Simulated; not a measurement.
# CrNaS2, PBE: a self-consistent calculation at fixed positions

Program: an electronic-structure code (development build), plane waves with its own PAW datasets. The cell is strained, with displaced atoms. It was generated, and needn't be a real material.

## Input

Lengths are in Å, energies in eV and positions fractional. Keys for the starting density, mixing and convergence are left out.

```yaml
crystal:
  lattice:
    - [0.000467, -1.84323, 3.047657]
    - [0.918452, -3.446153, -0.001929]
    - [6.928376, -0.004593, -0.001716]
  atoms:
    - { symbol: Cr, position: [0.99205, 0.01305, 0.991092] }
    - { symbol: Na, position: [0.500063, 0.967991, 0.502746] }
    - { symbol: S, position: [0.27481, 0.45622, 0.788009] }
    - { symbol: S, position: [0.716726, 0.550996, 0.197914] }
kpoints:
  mp_grid: { grid: [6, 6, 3], shift: [0.0, 0.5, 0.5] }
magnetization:
  spin_polarized: false
scf:
  occupations: { method: gaussian, width: 0.1701 }
  lower_state_search: "off"
hamiltonian:
  pseudopotentials: { kind: paw }
  xc: pbe
basis:
  ecutwfc: 420
```

## Result

- Free energy: -6670.7198 eV per cell, -1667.6800 eV per atom (its zero depends on the PAW datasets)
- Energy extrapolated to zero smearing: -6670.6648 eV per cell
- Valence electrons: 35
- k-points at the start of the run: 54
- Spin: not polarised

Electrons near each atom are the smooth valence density's integral over a sphere (radii in Å: Cr 1.40, Na 1.40, S 1.32). The spheres may overlap, only waves up to 11 Å⁻¹ are summed, and the values aren't ionic charges.

| Atom | Electrons |
|---|---|
| Cr 1 | 13.26 |
| Na 2 | 8.31 |
| S 3 | 5.39 |
| S 4 | 5.35 |

Long-wave Fourier components of the smooth valence density, as the integral over the cell of the density times exp(-iG·r), in electrons:

| h k l | d, Å | Re | Im |
|---|---|---|---|
| 0 0 1 | 6.614 | 7.28 | 0.97 |
| 0 0 2 | 3.307 | 11.5 | 0.40 |
| 0 1 1 | 3.053 | 2.96 | -1.48 |
| 1 1 0 | 3.049 | 2.26 | -1.64 |
| 1 0 0 | 3.049 | 1.75 | 0.45 |
| 0 1 0 | 2.949 | 10.8 | 0.68 |
| 1 1 1 | 2.947 | 10.7 | 1.18 |
| 1 0 -1 | 2.946 | 10.7 | 0.15 |
| 0 1 2 | 2.623 | 18.5 | 1.54 |
| 1 1 -1 | 2.620 | 18.2 | 0.46 |
| 1 0 1 | 2.620 | 18.2 | 1.04 |
| 0 1 -1 | 2.437 | 0.20 | -2.29 |
| 1 1 2 | 2.437 | 0.57 | -0.51 |
| 1 0 -2 | 2.436 | 0.71 | -0.62 |

This state isn't known to be the ground state. Spin polarisation was switched off, and a magnetic state may lie much lower.
